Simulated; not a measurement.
# IBe2O2, LDA with spin-orbit coupling: a self-consistent calculation at fixed positions

Program: an electronic-structure code (development build), plane waves with its own PAW datasets. The cell is a crystal's, with a point defect. It was generated, and needn't be a real material.

## Input

Lengths are in Å, energies in eV and positions fractional. Keys for the starting density, mixing and convergence are left out.

```yaml
crystal:
  lattice:
    - [3.693524, 0.002155, -3.7e-05]
    - [0.002155, 3.691681, 0.002613]
    - [-8.4e-05, 0.005996, 8.459579]
  atoms:
    - { symbol: I, position: [0.789166, 0.737115, 0.342685] }
    - { symbol: Be, position: [0.250332, 0.24206, 0.21011] }
    - { symbol: Be, position: [0.702449, 0.779816, 0.775323] }
    - { symbol: O, position: [0.805227, 0.248284, 0.007103] }
    - { symbol: O, position: [0.272962, 0.73323, 0.989659] }
kpoints:
  mp_grid: { grid: [5, 5, 2], shift: [0.5, 0.5, 0.5] }
magnetization:
  noncollinear: true
  spin_orbit: true
scf:
  occupations: { method: fermi_dirac, width: 0.0192 }
hamiltonian:
  pseudopotentials: { kind: paw_fr }
  xc: lda
basis:
  ecutwfc: 420
```

## Result

- Free energy: -8634.5381 eV per cell, -1726.9076 eV per atom (its zero depends on the PAW datasets)
- Energy extrapolated to zero smearing: -8634.5367 eV per cell
- Valence electrons: 33
- k-points at the start of the run: 25
- Spin: spinor wavefunctions, with every site's spin moment under 0.01 μB

Electrons near each atom are the smooth valence density's integral over a sphere (radii in Å: I 1.40, Be 1.31, O 0.95). The spheres may overlap, only waves up to 11 Å⁻¹ are summed, and the values aren't ionic charges.

| Atom | Electrons |
|---|---|
| I 1 | 15.05 |
| Be 2 | 1.05 |
| Be 3 | 0.80 |
| O 4 | 5.19 |
| O 5 | 5.19 |

Long-wave Fourier components of the smooth valence density, as its integral over the cell times exp(-iG·r), in electrons:

| h k l | d, Å | Re | Im |
|---|---|---|---|
| 0 0 1 | 8.460 | 3.74 | -13.0 |
| 0 0 2 | 4.230 | 3.95 | 11.8 |
| 1 0 0 | 3.693 | 3.71 | 11.1 |
| 0 1 0 | 3.692 | -1.28 | 11.7 |
| 0 1 1 | 3.385 | 7.94 | -5.42 |
| 1 0 -1 | 3.385 | -9.28 | -3.68 |
| 1 0 1 | 3.385 | 8.04 | -8.75 |
| 0 1 -1 | 3.382 | -7.77 | -6.96 |
| 0 0 3 | 2.820 | 17.2 | -1.31 |
| 0 1 2 | 2.783 | -9.79 | -4.47 |
| 1 0 -2 | 2.782 | 7.56 | -5.61 |
| 1 0 2 | 2.782 | -7.73 | -1.84 |
| 0 1 -2 | 2.779 | 9.53 | -2.95 |
| 1 1 0 | 2.613 | -1.49 | -0.05 |

A later search on this cell and these settings reached a lower state, so the state above isn't the ground state.
